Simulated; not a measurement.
# RuO2Ca2Br2, PBE: a self-consistent calculation at fixed positions

Program: an electronic-structure code (development build), plane waves with its own PAW datasets. The cell is a known structure type with other elements put in, then strained and with its atoms displaced. It was generated, and needn't be a real material.

## Input

Lengths are in Å, energies in eV and positions fractional. Keys for the starting density, mixing and convergence are left out.

```yaml
crystal:
  lattice:
    - [-0.000596, 3.901111, -0.027207]
    - [3.996592, -0.000596, -0.01578]
    - [2.03315, 2.010865, -9.086732]
  atoms:
    - { symbol: Ru, position: [0.962925, 0.009584, 0.007456] }
    - { symbol: O, position: [0.485925, 0.047129, 0.990172] }
    - { symbol: O, position: [0.013658, 0.516607, 0.98437] }
    - { symbol: Ca, position: [0.466037, 0.348829, 0.177691] }
    - { symbol: Ca, position: [0.603219, 0.544938, 0.825467] }
    - { symbol: Br, position: [0.20183, 0.209706, 0.673499] }
    - { symbol: Br, position: [0.81836, 0.866931, 0.326888] }
kpoints:
  mp_grid: { grid: [5, 5, 2], shift: [0.5, 0.5, 0.5] }
magnetization:
  spin_polarized: false
scf:
  occupations: { method: fermi_dirac, width: 0.0787 }
  lower_state_search: "off"
hamiltonian:
  pseudopotentials: { kind: paw }
  xc: pbe
basis:
  ecutwfc: 420
```

## Result

- Free energy: -16219.6376 eV per cell, -2317.0911 eV per atom (its zero depends on the PAW datasets)
- Energy extrapolated to zero smearing: -16219.5750 eV per cell
- Valence electrons: 62
- k-points at the start of the run: 25
- Spin: not polarised

Electrons near each atom are the smooth valence density's integral over a sphere (radii in Å: Ru 1.40, O 0.95, Ca 1.40, Br 1.40). The spheres may overlap, only waves up to 11 Å⁻¹ are summed, and the values aren't ionic charges.

| Atom | Electrons |
|---|---|
| Ru 1 | 15.65 |
| O 2 | 5.78 |
| O 3 | 5.72 |
| Ca 4 | 8.56 |
| Ca 5 | 8.57 |
| Br 6 | 6.12 |
| Br 7 | 6.13 |

Long-wave Fourier components of the smooth valence density, as its integral over the cell times exp(-iG·r), in electrons:

| h k l | d, Å | Re | Im |
|---|---|---|---|
| 0 0 1 | 9.064 | 28.9 | 0.19 |
| 0 0 2 | 4.532 | 8.87 | 0.67 |
| 0 1 1 | 3.909 | 4.75 | -7.45 |
| 0 1 0 | 3.896 | 4.91 | -6.33 |
| 1 0 1 | 3.824 | 6.76 | 3.51 |
| 1 0 0 | 3.803 | 2.31 | 4.25 |
| 0 1 2 | 3.345 | 3.86 | -1.16 |
| 0 1 -1 | 3.321 | 5.27 | 1.46 |
| 1 0 2 | 3.298 | 6.29 | 0.81 |
| 1 0 -1 | 3.257 | 2.72 | 2.41 |
| 0 0 3 | 3.022 | 12.7 | 1.07 |
| 1 -1 0 | 2.792 | 14.0 | -3.64 |
| 1 1 1 | 2.791 | 15.6 | 1.88 |
| 0 1 3 | 2.696 | 18.9 | -0.59 |

This state isn't known to be the ground state.
